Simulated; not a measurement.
# BeTi, HSE06: a self-consistent calculation at fixed positions

Program: an electronic-structure code (development build), plane waves with its own PAW datasets. The cell is a known structure type with other elements put in, at an estimated volume. It was generated, and needn't be a real material.

## Input

Lengths are in Å, energies in eV and positions fractional. Keys for the starting density, mixing and convergence are left out.

```yaml
crystal:
  lattice:
    - [2.776291, 0.0, 0.0]
    - [0.0, 2.776291, 0.0]
    - [0.0, 0.0, 2.776291]
  atoms:
    - { symbol: Be, position: [0.0, 0.0, 0.0] }
    - { symbol: Ti, position: [0.5, 0.5, 0.5], spin: 1.0 }
kpoints:
  mp_grid: { grid: [4, 4, 4], shift: [0, 0, 0] }
magnetization:
  spin_polarized: true
scf:
  occupations: { method: fermi_dirac }
hamiltonian:
  pseudopotentials: { kind: paw }
  xc: hse06
basis:
  ecutwfc: 420
```

## Result

The hybrid ran on the mesh above. Its free energy and density were then corrected to a 6×6×6 mesh, by adding the change that a PBE run showed between the two meshes.

- Free energy: -2591.9597 eV per cell, -1295.9798 eV per atom (its zero depends on the PAW datasets)
- Valence electrons: 14
- k-points at the start of the run: 10
- Spin: collinear, with every site's spin moment under 0.01 μB

Electrons near each atom are the smooth valence density's integral over a sphere (radii in Å: Be 1.31, Ti 1.40). The spheres may overlap, only waves up to 11 Å⁻¹ are summed, and the values aren't ionic charges.

| Atom | Electrons |
|---|---|
| Be 1 | 2.55 |
| Ti 2 | 11.34 |

Long-wave Fourier components of the smooth valence density, as its integral over the cell times exp(-iG·r), in electrons:

| h k l | d, Å | Re | Im |
|---|---|---|---|
| 0 0 1 | 2.776 | -6.25 | 0.00 |
| 0 1 0 | 2.776 | -6.25 | 0.00 |
| 1 0 0 | 2.776 | -6.25 | 0.00 |
| 0 1 1 | 1.963 | 4.67 | 0.00 |
| 0 1 -1 | 1.963 | 4.67 | 0.00 |
| 1 0 1 | 1.963 | 4.67 | 0.00 |
| 1 0 -1 | 1.963 | 4.67 | 0.00 |
| 1 1 0 | 1.963 | 4.67 | 0.00 |
| 1 -1 0 | 1.963 | 4.67 | 0.00 |
| 1 1 1 | 1.603 | -3.53 | 0.00 |
| 1 1 -1 | 1.603 | -3.53 | 0.00 |
| 1 -1 1 | 1.603 | -3.53 | 0.00 |
| 1 -1 -1 | 1.603 | -3.53 | 0.00 |
| 0 0 2 | 1.388 | 2.53 | 0.00 |

This state isn't known to be the ground state.
